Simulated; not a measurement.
# Si2Ag2Sr, r2SCAN: a self-consistent calculation at fixed positions

Program: an electronic-structure code (development build), plane waves with its own PAW datasets. The cell is a known structure type with other elements put in, then strained and with its atoms displaced. It was generated, and needn't be a real material.

## Input

Lengths are in Å, energies in eV and positions fractional. Keys for the starting density, mixing and convergence are left out.

```yaml
crystal:
  lattice:
    - [0.039124, 4.508051, -0.021288]
    - [4.497956, 0.039124, 0.03577]
    - [2.224932, 2.29954, -5.520947]
  atoms:
    - { symbol: Si, position: [0.394849, 0.358873, 0.247543] }
    - { symbol: Si, position: [0.617554, 0.597096, 0.774786] }
    - { symbol: Ag, position: [0.743837, 0.238845, 0.494996] }
    - { symbol: Ag, position: [0.270181, 0.764923, 0.494397] }
    - { symbol: Sr, position: [0.00452, 0.988307, 0.999658] }
kpoints:
  mp_grid: { grid: [4, 4, 3], shift: [0.5, 0.5, 0.5] }
magnetization:
  spin_polarized: false
scf:
  occupations: { method: fermi_dirac }
  lower_state_search: "off"
hamiltonian:
  pseudopotentials: { kind: paw }
  xc: r2scan
basis:
  ecutwfc: 500
```

## Result

- Free energy: -20042.2725 eV per cell, -4008.4545 eV per atom (its zero depends on the PAW datasets)
- Energy extrapolated to zero smearing: -20042.2317 eV per cell
- Valence electrons: 56
- k-points at the start of the run: 24
- Spin: not polarised

Electrons near each atom are the smooth valence density's integral over a sphere (radii in Å: Si 1.40, Ag 1.40, Sr 1.40). The spheres may overlap, only waves up to 11 Å⁻¹ are summed, and the values aren't ionic charges.

| Atom | Electrons |
|---|---|
| Si 1 | 3.22 |
| Si 2 | 3.12 |
| Ag 3 | 18.12 |
| Ag 4 | 18.12 |
| Sr 5 | 7.99 |

Long-wave Fourier components of the smooth valence density, as its integral over the cell times exp(-iG·r), in electrons:

| h k l | d, Å | Re | Im |
|---|---|---|---|
| 0 0 1 | 5.527 | -25.3 | -1.13 |
| 0 1 0 | 4.189 | 5.75 | 0.01 |
| 1 0 1 | 4.188 | 5.82 | 0.13 |
| 1 0 0 | 4.160 | 0.59 | 0.06 |
| 0 1 1 | 4.143 | 0.76 | 0.21 |
| 1 1 1 | 3.212 | -18.7 | 0.90 |
| 1 -1 0 | 3.156 | -19.0 | -0.09 |
| 0 1 -1 | 2.873 | 3.38 | 0.63 |
| 1 0 2 | 2.866 | 3.54 | -0.35 |
| 1 0 -1 | 2.840 | 7.32 | -0.26 |
| 0 1 2 | 2.828 | 7.16 | 0.44 |
| 1 1 0 | 2.783 | 27.8 | -1.11 |
| 1 1 2 | 2.772 | 27.7 | 0.45 |
| 0 0 2 | 2.764 | 26.2 | 1.83 |

This state isn't known to be the ground state.
